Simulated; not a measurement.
# KMgF3, r2SCAN: a self-consistent calculation at fixed positions

Program: an electronic-structure code (development build), plane waves with its own PAW datasets. The cell is a known structure type with other elements put in, at an estimated volume, with no exact symmetry. It was generated, and needn't be a real material.

## Input

Lengths are in Å, energies in eV and positions fractional. Keys for the starting density, mixing and convergence are left out.

```yaml
crystal:
  lattice:
    - [3.93988592, 0.0001396, -0.0037752]
    - [0.0001396, 3.94049977, -0.00051187]
    - [-0.0037752, -0.00051187, 3.9324068]
  atoms:
    - { symbol: K, position: [0.503632, 0.453132, 0.530447] }
    - { symbol: Mg, position: [0.99498, 0.94457, 0.967113] }
    - { symbol: F, position: [0.458793, 0.995879, 0.017265] }
    - { symbol: F, position: [0.97523, 0.461898, 0.990063] }
    - { symbol: F, position: [0.981873, 0.988234, 0.5096] }
kpoints:
  mp_grid: { grid: [5, 5, 5], shift: [0.0, 0.0, 0.5] }
magnetization:
  spin_polarized: false
scf:
  occupations: { method: cold, width: 0.079 }
  lower_state_search: "off"
hamiltonian:
  pseudopotentials: { kind: paw }
  xc: r2scan
basis:
  ecutwfc: 500
```

## Result

- Free energy: -5906.9287 eV per cell, -1181.3857 eV per atom (its zero depends on the PAW datasets)
- Energy extrapolated to zero smearing: -5906.9287 eV per cell
- Valence electrons: 40
- k-points at the start of the run: 63
- Spin: not polarised

Electrons near each atom are the smooth valence density's integral over a sphere (radii in Å: K 1.40, Mg 1.40, F 0.96). The spheres may overlap, only waves up to 11 Å⁻¹ are summed, and the values aren't ionic charges.

| Atom | Electrons |
|---|---|
| K 1 | 7.89 |
| Mg 2 | 10.32 |
| F 3 | 6.80 |
| F 4 | 6.80 |
| F 5 | 6.81 |

Long-wave Fourier components of the smooth valence density, as its integral over the cell times exp(-iG·r), in electrons:

| h k l | d, Å | Re | Im |
|---|---|---|---|
| 0 1 0 | 3.941 | 7.78 | 0.01 |
| 1 0 0 | 3.940 | 7.92 | 0.45 |
| 0 0 1 | 3.932 | 7.74 | 2.89 |
| 1 1 0 | 2.786 | 6.11 | 1.24 |
| 1 -1 0 | 2.786 | 5.82 | -4.21 |
| 1 0 -1 | 2.786 | 6.48 | -2.80 |
| 0 1 -1 | 2.784 | 5.70 | 2.21 |
| 0 1 1 | 2.783 | 5.39 | 2.03 |
| 1 0 1 | 2.781 | 5.86 | 0.69 |
| 1 1 -1 | 2.275 | -10.1 | -4.97 |
| 1 -1 -1 | 2.275 | -11.7 | -4.04 |
| 1 -1 1 | 2.272 | -10.7 | 0.70 |
| 1 1 1 | 2.272 | -11.6 | -0.24 |
| 0 2 0 | 1.970 | 18.2 | 7.88 |

This state isn't known to be the ground state.
